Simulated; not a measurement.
# O6Li2I2, a composed functional: a self-consistent calculation at fixed positions

Program: an electronic-structure code (development build), plane waves with its own PAW datasets. The cell is strained, with displaced atoms. It was generated, and needn't be a real material.

## Input

Lengths are in Å, energies in eV and positions fractional. Keys for the starting density, mixing and convergence are left out.

```yaml
crystal:
  lattice:
    - [5.550066, -0.01699, 0.009863]
    - [-2.789747, 4.771877, -0.012801]
    - [0.009309, -0.008576, 5.121542]
  atoms:
    - { symbol: O, position: [0.348934, 0.118698, 0.905625] }
    - { symbol: O, position: [0.238213, 0.330283, 0.40878] }
    - { symbol: O, position: [0.891506, 0.253568, 0.926785] }
    - { symbol: O, position: [0.677641, 0.948679, 0.396452] }
    - { symbol: O, position: [0.745987, 0.679992, 0.896054] }
    - { symbol: O, position: [0.064688, 0.743582, 0.419954] }
    - { symbol: Li, position: [0.965619, 0.984446, 0.64216] }
    - { symbol: Li, position: [0.002459, 0.032668, 0.156604] }
    - { symbol: I, position: [0.36129, 0.66674, 0.235277] }
    - { symbol: I, position: [0.685023, 0.322897, 0.762728] }
kpoints:
  mp_grid: { grid: [4, 4, 4], shift: [0.0, 0.5, 0.0] }
magnetization:
  spin_polarized: false
scf:
  occupations: { method: methfessel_paxton, width: 0.0202 }
  lower_state_search: "off"
hamiltonian:
  pseudopotentials: { kind: paw }
  xc: { exchange: r2scan, correlation: pbesol }
basis:
  ecutwfc: 500
```

## Result

- Free energy: -18897.8795 eV per cell, -1889.7879 eV per atom (its zero depends on the PAW datasets)
- Energy extrapolated to zero smearing: -18897.8795 eV per cell
- Valence electrons: 76
- k-points at the start of the run: 32
- Spin: not polarised

Electrons near each atom are the smooth valence density's integral over a sphere (radii in Å: O 0.95, Li 1.40, I 1.40). The spheres may overlap, only waves up to 11 Å⁻¹ are summed, and the values aren't ionic charges.

| Atom | Electrons |
|---|---|
| O 1 | 5.82 |
| O 2 | 5.73 |
| O 3 | 6.04 |
| O 4 | 5.76 |
| O 5 | 5.70 |
| O 6 | 5.56 |
| Li 7 | 3.41 |
| Li 8 | 3.41 |
| I 9 | 15.40 |
| I 10 | 16.52 |

Long-wave Fourier components of the smooth valence density, as the integral over the cell of the density times exp(-iG·r), in electrons:

| h k l | d, Å | Re | Im |
|---|---|---|---|
| 0 0 1 | 5.122 | 2.13 | -0.23 |
| 1 -1 0 | 4.808 | -4.74 | 2.86 |
| 1 0 0 | 4.783 | -5.06 | 4.16 |
| 0 1 0 | 4.763 | -3.88 | -2.39 |
| 1 -1 1 | 3.514 | 22.5 | -6.61 |
| 1 0 1 | 3.498 | -24.5 | 6.72 |
| 1 -1 -1 | 3.497 | -24.1 | -1.47 |
| 0 1 -1 | 3.494 | -22.4 | -5.46 |
| 1 0 -1 | 3.493 | 19.0 | 3.88 |
| 0 1 1 | 3.482 | 19.7 | -5.91 |
| 2 -1 0 | 2.775 | 10.3 | -6.71 |
| 1 -2 0 | 2.764 | 11.5 | -3.44 |
| 1 1 0 | 2.749 | 10.9 | 0.73 |
| 0 0 2 | 2.561 | -8.10 | 18.0 |

This state isn't known to be the ground state.
